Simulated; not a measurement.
# Si2Na5SeNi, r2SCAN: a self-consistent calculation at fixed positions

Program: an electronic-structure code (development build), plane waves with its own PAW datasets. The cell is a known structure type with other elements put in, at an estimated volume. It was generated, and needn't be a real material.

## Input

Lengths are in Å, energies in eV and positions fractional. Keys for the starting density, mixing and convergence are left out.

```yaml
crystal:
  lattice:
    - [4.792037, 0.0, 0.0]
    - [0.0, 4.792037, 0.0]
    - [0.0, 0.0, 8.514795]
  atoms:
    - { symbol: Si, position: [0.0, 0.0, 0.2191] }
    - { symbol: Si, position: [0.0, 0.0, 0.7809] }
    - { symbol: Na, position: [0.0, 0.5, 0.2575] }
    - { symbol: Na, position: [0.5, 0.0, 0.2575] }
    - { symbol: Na, position: [0.0, 0.5, 0.7425] }
    - { symbol: Na, position: [0.5, 0.0, 0.7425] }
    - { symbol: Se, position: [0.5, 0.5, 0.5] }
    - { symbol: Na, position: [0.0, 0.0, 0.5] }
    - { symbol: Ni, position: [0.0, 0.0, 0.0] }
kpoints:
  mp_grid: { grid: [4, 4, 2], shift: [0.5, 0.5, 0.5] }
magnetization:
  spin_polarized: false
scf:
  occupations: { method: fermi_dirac }
  lower_state_search: "off"
hamiltonian:
  pseudopotentials: { kind: paw }
  xc: r2scan
basis:
  ecutwfc: 500
```

## Result

- Free energy: -20038.8635 eV per cell, -2226.5404 eV per atom (its zero depends on the PAW datasets)
- Energy extrapolated to zero smearing: -20038.7927 eV per cell
- Valence electrons: 87
- k-points at the start of the run: 3
- Spin: not polarised

Electrons near each atom are the smooth valence density's integral over a sphere (radii in Å: Si 1.40, Na 1.40, Se 1.40, Ni 1.38). The spheres may overlap, only waves up to 11 Å⁻¹ are summed, and the values aren't ionic charges.

| Atom | Electrons |
|---|---|
| Si 1 | 4.15 |
| Si 2 | 4.15 |
| Na 3 | 8.52 |
| Na 4 | 8.52 |
| Na 5 | 8.52 |
| Na 6 | 8.52 |
| Se 7 | 14.95 |
| Na 8 | 8.63 |
| Ni 9 | 18.28 |

Long-wave Fourier components of the smooth valence density, as its integral over the cell times exp(-iG·r), in electrons:

| h k l | d, Å | Re | Im |
|---|---|---|---|
| 0 0 1 | 8.515 | -6.55 | 0.00 |
| 0 1 0 | 4.792 | 15.2 | 0.00 |
| 1 0 0 | 4.792 | 15.2 | 0.00 |
| 0 0 2 | 4.257 | 2.48 | 0.00 |
| 0 1 1 | 4.176 | 21.9 | 0.00 |
| 0 1 -1 | 4.176 | 21.9 | 0.00 |
| 1 0 1 | 4.176 | 21.9 | 0.00 |
| 1 0 -1 | 4.176 | 21.9 | 0.00 |
| 1 1 0 | 3.389 | 8.36 | 0.00 |
| 1 -1 0 | 3.389 | 8.36 | 0.00 |
| 0 1 2 | 3.183 | 6.96 | 0.00 |
| 0 1 -2 | 3.183 | 6.96 | 0.00 |
| 1 0 2 | 3.183 | 6.96 | 0.00 |
| 1 0 -2 | 3.183 | 6.96 | 0.00 |

This state isn't known to be the ground state.
